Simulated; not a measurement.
# Te2OsSc6, r2SCAN: a self-consistent calculation at fixed positions

Program: an electronic-structure code (development build), plane waves with its own PAW datasets. The cell matches entry 4344168 of the Crystallography Open Database, at 0.995 times its volume per atom.

## Input

Lengths are in Å, energies in eV and positions fractional. Keys for the starting density, mixing and convergence are left out.

```yaml
crystal:
  lattice:
    - [7.615196, 0.0, 0.0]
    - [-3.807598, 6.594957, 0.0]
    - [0.0, 0.0, 3.85802]
  atoms:
    - { symbol: Te, position: [0.3333, 0.6667, 0.0] }
    - { symbol: Te, position: [0.6667, 0.3333, 0.0] }
    - { symbol: Os, position: [0.0, 0.0, 0.5] }
    - { symbol: Sc, position: [0.6126, 0.0, 0.5] }
    - { symbol: Sc, position: [0.3874, 0.3874, 0.5] }
    - { symbol: Sc, position: [0.0, 0.6126, 0.5] }
    - { symbol: Sc, position: [0.2386, 0.0, 0.0] }
    - { symbol: Sc, position: [0.7614, 0.7614, 0.0] }
    - { symbol: Sc, position: [0.0, 0.2386, 0.0] }
kpoints:
  mp_grid: { grid: [3, 3, 5], shift: [0.0, 0.0, 0.5] }
magnetization:
  spin_polarized: false
scf:
  occupations: { method: fermi_dirac }
  lower_state_search: "off"
hamiltonian:
  pseudopotentials: { kind: paw }
  xc: r2scan
basis:
  ecutwfc: 500
```

## Result

- Free energy: -38238.0822 eV per cell, -4248.6758 eV per atom (its zero depends on the PAW datasets)
- Energy extrapolated to zero smearing: -38237.9600 eV per cell
- Valence electrons: 114
- k-points at the start of the run: 12
- Spin: not polarised

Electrons near each atom are the smooth valence density's integral over a sphere (radii in Å: Te 1.40, Os 1.40, Sc 1.40). The spheres may overlap, only waves up to 11 Å⁻¹ are summed, and the values aren't ionic charges.

| Atom | Electrons |
|---|---|
| Te 1 | 14.32 |
| Te 2 | 14.32 |
| Os 3 | 15.05 |
| Sc 4 | 9.50 |
| Sc 5 | 9.50 |
| Sc 6 | 9.50 |
| Sc 7 | 9.71 |
| Sc 8 | 9.70 |
| Sc 9 | 9.71 |

Long-wave Fourier components of the smooth valence density, as its integral over the cell times exp(-iG·r), in electrons:

| h k l | d, Å | Re | Im |
|---|---|---|---|
| 0 1 0 | 6.595 | 6.24 | 0.00 |
| 1 0 0 | 6.595 | 6.24 | 0.00 |
| 1 -1 0 | 6.595 | 6.23 | 0.00 |
| 0 0 1 | 3.858 | 11.2 | 0.00 |
| 1 1 0 | 3.808 | 17.0 | 3.25 |
| 2 -1 0 | 3.808 | 17.0 | -3.25 |
| 1 -2 0 | 3.808 | 17.0 | 3.25 |
| 0 1 1 | 3.330 | -8.92 | 0.00 |
| 0 1 -1 | 3.330 | -8.92 | 0.00 |
| 1 0 1 | 3.330 | -8.92 | 0.00 |
| 1 0 -1 | 3.330 | -8.92 | 0.00 |
| 1 -1 1 | 3.330 | -8.93 | 0.00 |
| 1 -1 -1 | 3.330 | -8.93 | 0.00 |
| 0 2 0 | 3.297 | 1.92 | 0.00 |

This state isn't known to be the ground state.
